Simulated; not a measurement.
# Li2S2H2, r2SCAN: a self-consistent calculation at fixed positions

Program: an electronic-structure code (development build), plane waves with its own PAW datasets. The cell matches entry 1532758 of the Crystallography Open Database, at 1.020 times its volume per atom.

## Input

Lengths are in Å, energies in eV and positions fractional. Keys for the starting density, mixing and convergence are left out.

```yaml
crystal:
  lattice:
    - [-6.19689871, 0.0, 0.0]
    - [0.0, -2.82746393, 2.77531709]
    - [0.0, 2.82746393, 2.77531709]
  atoms:
    - { symbol: Li, position: [0.5, 0.50166, 0.50166] }
    - { symbol: Li, position: [0.0, 0.50166, 0.50166] }
    - { symbol: S, position: [0.25, 0.47534, 0.99876] }
    - { symbol: S, position: [0.75, 0.99876, 0.47534] }
    - { symbol: H, position: [0.75, 0.98349, 0.13309] }
    - { symbol: H, position: [0.25, 0.13309, 0.98349] }
kpoints:
  mp_grid: { grid: [3, 5, 5], shift: [0.0, 0.0, 0.0] }
magnetization:
  spin_polarized: false
scf:
  occupations: { method: tetrahedron }
  lower_state_search: "off"
hamiltonian:
  pseudopotentials: { kind: paw }
  xc: r2scan
basis:
  ecutwfc: 500
```

## Result

- Free energy: -2259.0001 eV per cell, -376.5000 eV per atom (its zero depends on the PAW datasets)
- Valence electrons: 20
- k-points at the start of the run: 18
- Spin: not polarised

Electrons near each atom are the smooth valence density's integral over a sphere (radii in Å: Li 1.40, S 1.32, H 0.66). The spheres may overlap, only waves up to 11 Å⁻¹ are summed, and the values aren't ionic charges.

| Atom | Electrons |
|---|---|
| Li 1 | 2.71 |
| Li 2 | 2.71 |
| S 3 | 5.53 |
| S 4 | 5.53 |
| H 5 | 0.74 |
| H 6 | 0.74 |

Long-wave Fourier components of the smooth valence density, as its integral over the cell times exp(-iG·r), in electrons:

| h k l | d, Å | Re | Im |
|---|---|---|---|
| 0 0 1 | 3.961 | -3.10 | -1.02 |
| 0 1 0 | 3.961 | -3.10 | -1.02 |
| 1 0 1 | 3.338 | 1.11 | -6.51 |
| 1 0 -1 | 3.338 | -1.11 | -6.51 |
| 1 1 0 | 3.338 | -1.11 | 6.51 |
| 1 -1 0 | 3.338 | 1.11 | 6.51 |
| 2 0 0 | 3.098 | -2.91 | 0.00 |
| 0 1 -1 | 2.828 | -0.55 | 0.00 |
| 0 1 1 | 2.775 | -0.25 | -1.69 |
| 1 1 -1 | 2.572 | -1.51 | 0.00 |
| 1 -1 1 | 2.572 | 1.51 | 0.00 |
| 2 0 1 | 2.441 | -4.01 | 0.66 |
| 2 0 -1 | 2.441 | -4.01 | -0.66 |
| 2 1 0 | 2.441 | -4.01 | 0.66 |

This state isn't known to be the ground state.
